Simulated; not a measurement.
# In2Se4Hg, a composed functional: a self-consistent calculation at fixed positions

Program: an electronic-structure code (development build), plane waves with its own PAW datasets. The cell is a crystal's, with a point defect. It was generated, and needn't be a real material.

## Input

Lengths are in Å, energies in eV and positions fractional. Keys for the starting density, mixing and convergence are left out.

```yaml
crystal:
  lattice:
    - [0.023374, 5.679884, 0.039285]
    - [5.652099, 0.023374, 0.004077]
    - [2.833564, 2.811417, -5.770667]
  atoms:
    - { symbol: In, position: [0.371549, 0.426229, 0.717713] }
    - { symbol: Se, position: [0.64033, 0.059414, 0.265757] }
    - { symbol: Se, position: [0.913144, 0.854908, 0.766976] }
    - { symbol: Se, position: [0.139543, 0.638886, 0.277538] }
    - { symbol: Hg, position: [0.999926, 0.049709, 0.971927] }
    - { symbol: In, position: [0.771724, 0.26868, 0.487017] }
    - { symbol: Se, position: [0.483094, 0.500769, 0.046355] }
kpoints:
  mp_grid: { grid: [4, 4, 3], shift: [0.0, 0.5, 0.0] }
magnetization:
  spin_polarized: false
scf:
  occupations: { method: cold, width: 0.1049 }
  lower_state_search: "off"
hamiltonian:
  pseudopotentials: { kind: paw }
  xc: { exchange: { b88: 0.14, pbe: 0.86 }, correlation: lyp }
basis:
  ecutwfc: 420
```

## Result

- Free energy: -46878.4799 eV per cell, -6696.9257 eV per atom (its zero depends on the PAW datasets)
- Energy extrapolated to zero smearing: -46878.4814 eV per cell
- Valence electrons: 110
- k-points at the start of the run: 24
- Spin: not polarised

Electrons near each atom are the smooth valence density's integral over a sphere (radii in Å: In 1.40, Se 1.40, Hg 1.40). The spheres may overlap, only waves up to 11 Å⁻¹ are summed, and the values aren't ionic charges.

| Atom | Electrons |
|---|---|
| In 1 | 11.56 |
| Se 2 | 15.24 |
| Se 3 | 15.13 |
| Se 4 | 15.11 |
| Hg 5 | 19.05 |
| In 6 | 11.65 |
| Se 7 | 14.99 |

Long-wave Fourier components of the smooth valence density, as the integral over the cell of the density times exp(-iG·r), in electrons:

| h k l | d, Å | Re | Im |
|---|---|---|---|
| 0 0 1 | 5.792 | 15.2 | -5.23 |
| 1 0 0 | 5.128 | 9.11 | 8.53 |
| 0 1 0 | 5.082 | 4.10 | -3.66 |
| 0 1 1 | 5.077 | 5.96 | 8.06 |
| 1 0 1 | 5.072 | 4.94 | 2.83 |
| 1 1 1 | 4.023 | 20.8 | -0.84 |
| 1 -1 0 | 3.990 | 14.4 | 11.0 |
| 1 1 0 | 3.321 | 34.3 | 36.7 |
| 1 -1 -1 | 3.299 | 27.6 | -35.6 |
| 1 1 2 | 3.288 | 24.4 | -45.9 |
| 1 -1 1 | 3.272 | 40.7 | 42.8 |
| 1 0 -1 | 3.214 | 2.58 | -16.5 |
| 0 1 -1 | 3.190 | 5.60 | 2.38 |
| 0 1 2 | 3.186 | -5.21 | -6.78 |

This state isn't known to be the ground state.
